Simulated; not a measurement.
# Sc4Ge4Au4, PBE: a self-consistent calculation at fixed positions

Program: an electronic-structure code (development build), plane waves with its own PAW datasets. The cell is a slab in vacuum. It was generated, and needn't be a real material.

## Input

Lengths are in Å, energies in eV and positions fractional. Keys for the starting density, mixing and convergence are left out.

```yaml
crystal:
  lattice:
    - [4.374204, 0.0, 0.0]
    - [2.280759, 3.771781, 0.0]
    - [0.0, 0.0, 29.61623858]
  atoms:
    - { symbol: Sc, position: [0.976218, 0.004022, 0.34184257] }
    - { symbol: Sc, position: [0.993808, 0.982099, 0.58842709] }
    - { symbol: Sc, position: [0.977893, 0.957619, 0.47466849] }
    - { symbol: Sc, position: [0.898883, 0.034476, 0.71299529] }
    - { symbol: Ge, position: [0.353039, 0.329032, 0.4192626] }
    - { symbol: Ge, position: [0.305679, 0.321572, 0.67583519] }
    - { symbol: Ge, position: [0.685774, 0.697294, 0.30655582] }
    - { symbol: Ge, position: [0.744854, 0.624255, 0.5389921] }
    - { symbol: Au, position: [0.27448, 0.380702, 0.28700471] }
    - { symbol: Au, position: [0.275206, 0.334808, 0.52359573] }
    - { symbol: Au, position: [0.708684, 0.645069, 0.39444309] }
    - { symbol: Au, position: [0.612627, 0.688093, 0.64536242] }
kpoints:
  mp_grid: { grid: [5, 5, 1], shift: [0.5, 0.0, 0.0] }
magnetization:
  spin_polarized: false
scf:
  occupations: { method: fermi_dirac }
  lower_state_search: "off"
hamiltonian:
  pseudopotentials: { kind: paw }
  xc: pbe
efield:
  axis: 3
  dipole_correction: true
basis:
  ecutwfc: 420
```

## Result

- Free energy: -78323.1406 eV per cell, -6526.9284 eV per atom (its zero depends on the PAW datasets)
- Energy extrapolated to zero smearing: -78323.0331 eV per cell
- Valence electrons: 176
- k-points at the start of the run: 13
- Spin: not polarised

Electrons near each atom are the smooth valence density's integral over a sphere (radii in Å: Sc 1.40, Ge 1.40, Au 1.40). The spheres may overlap, only waves up to 11 Å⁻¹ are summed, and the values aren't ionic charges.

| Atom | Electrons |
|---|---|
| Sc 1 | 9.58 |
| Sc 2 | 9.41 |
| Sc 3 | 9.45 |
| Sc 4 | 9.43 |
| Ge 5 | 12.98 |
| Ge 6 | 13.08 |
| Ge 7 | 13.36 |
| Ge 8 | 13.74 |
| Au 9 | 17.95 |
| Au 10 | 18.31 |
| Au 11 | 18.02 |
| Au 12 | 17.91 |

Long-wave Fourier components of the smooth valence density, as its integral over the cell times exp(-iG·r), in electrons:

| h k l | d, Å | Re | Im |
|---|---|---|---|
| 0 0 1 | 29.616 | -115 | -10.8 |
| 0 0 2 | 14.808 | 2.74 | 4.80 |
| 0 0 3 | 9.872 | 42.3 | 8.01 |
| 0 0 4 | 7.404 | -4.95 | -7.81 |
| 0 0 5 | 5.923 | -32.7 | -1.22 |
| 0 0 6 | 4.936 | 17.9 | -4.34 |
| 0 0 7 | 4.231 | 15.4 | 29.2 |
| 1 1 0 | 3.825 | -30.6 | 6.62 |
| 1 1 1 | 3.793 | 24.5 | 10.3 |
| 1 1 -1 | 3.793 | 16.3 | -13.6 |
| 0 1 0 | 3.772 | -22.9 | 2.05 |
| 1 0 0 | 3.743 | -5.20 | 3.83 |
| 0 1 1 | 3.742 | 17.8 | 10.0 |
| 0 1 -1 | 3.742 | 13.0 | -15.9 |

This state isn't known to be the ground state.
